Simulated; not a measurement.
# Sn4Te4Ge2Au2Y2, a composed functional: a self-consistent calculation at fixed positions

Program: an electronic-structure code (development build), plane waves with its own PAW datasets. The cell is a stack of two films. It was generated, and needn't be a real material.

## Input

Lengths are in Å, energies in eV and positions fractional. Keys for the starting density, mixing and convergence are left out.

```yaml
crystal:
  lattice:
    - [4.336673, 0.019943, 0.039687]
    - [2.151065, -3.76846, -0.002776]
    - [0.203663, 0.134035, 22.385225]
  atoms:
    - { symbol: Sn, position: [0.138014, 0.983651, 0.045871] }
    - { symbol: Sn, position: [0.48053, 0.258832, 0.209652] }
    - { symbol: Sn, position: [0.85685, 0.606404, 0.353678] }
    - { symbol: Sn, position: [0.149662, 0.863419, 0.515871] }
    - { symbol: Te, position: [0.833453, 0.619623, 0.134133] }
    - { symbol: Te, position: [0.079747, 0.97784, 0.284281] }
    - { symbol: Te, position: [0.43655, 0.277427, 0.446127] }
    - { symbol: Te, position: [0.770443, 0.5855, 0.611377] }
    - { symbol: Ge, position: [0.960758, 0.16311, 0.879994] }
    - { symbol: Ge, position: [0.271941, 0.546795, 0.713713] }
    - { symbol: Au, position: [0.914478, 0.23825, 0.706242] }
    - { symbol: Au, position: [0.220805, 0.530007, 0.852264] }
    - { symbol: "Y", position: [0.655509, 0.857264, 0.947958] }
    - { symbol: "Y", position: [0.554369, 0.891022, 0.797361] }
kpoints:
  mp_grid: { grid: [5, 5, 1], shift: [0.0, 0.0, 0.5] }
magnetization:
  spin_polarized: false
scf:
  occupations: { method: fermi_dirac }
  lower_state_search: "off"
hamiltonian:
  pseudopotentials: { kind: paw }
  xc: { exchange: r2scan, correlation: pbesol }
basis:
  ecutwfc: 500
```

## Result

- Free energy: -94914.6027 eV per cell, -6779.6145 eV per atom (its zero depends on the PAW datasets)
- Energy extrapolated to zero smearing: -94914.4946 eV per cell
- Valence electrons: 208
- k-points at the start of the run: 13
- Spin: not polarised

Electrons near each atom are the smooth valence density's integral over a sphere (radii in Å: Sn 1.40, Te 1.40, Ge 1.40, Au 1.40, Y 1.40). The spheres may overlap, only waves up to 11 Å⁻¹ are summed, and the values aren't ionic charges.

| Atom | Electrons |
|---|---|
| Sn 1 | 12.13 |
| Sn 2 | 12.18 |
| Sn 3 | 12.18 |
| Sn 4 | 12.11 |
| Te 5 | 14.12 |
| Te 6 | 14.28 |
| Te 7 | 14.19 |
| Te 8 | 14.15 |
| Ge 9 | 13.37 |
| Ge 10 | 13.10 |
| Au 11 | 18.16 |
| Au 12 | 18.24 |
| Y 13 | 8.86 |
| Y 14 | 8.99 |

Long-wave Fourier components of the smooth valence density, as its integral over the cell times exp(-iG·r), in electrons:

| h k l | d, Å | Re | Im |
|---|---|---|---|
| 0 0 1 | 22.381 | 1.26 | 20.8 |
| 0 0 2 | 11.191 | -24.4 | 9.68 |
| 0 0 3 | 7.460 | -10.0 | -1.90 |
| 0 0 4 | 5.595 | -8.34 | 7.51 |
| 0 0 5 | 4.476 | -28.9 | -15.7 |
| 0 1 0 | 3.778 | -8.80 | 0.22 |
| 1 0 0 | 3.776 | 28.5 | -4.74 |
| 1 1 0 | 3.746 | 4.64 | -2.11 |
| 1 0 1 | 3.736 | 11.5 | 5.15 |
| 0 1 -1 | 3.733 | 8.18 | 17.9 |
| 0 0 6 | 3.730 | 9.09 | -21.9 |
| 0 1 1 | 3.718 | 15.9 | -13.4 |
| 1 0 -1 | 3.710 | -0.23 | -7.10 |
| 1 1 1 | 3.701 | 1.65 | 7.39 |

This state isn't known to be the ground state.
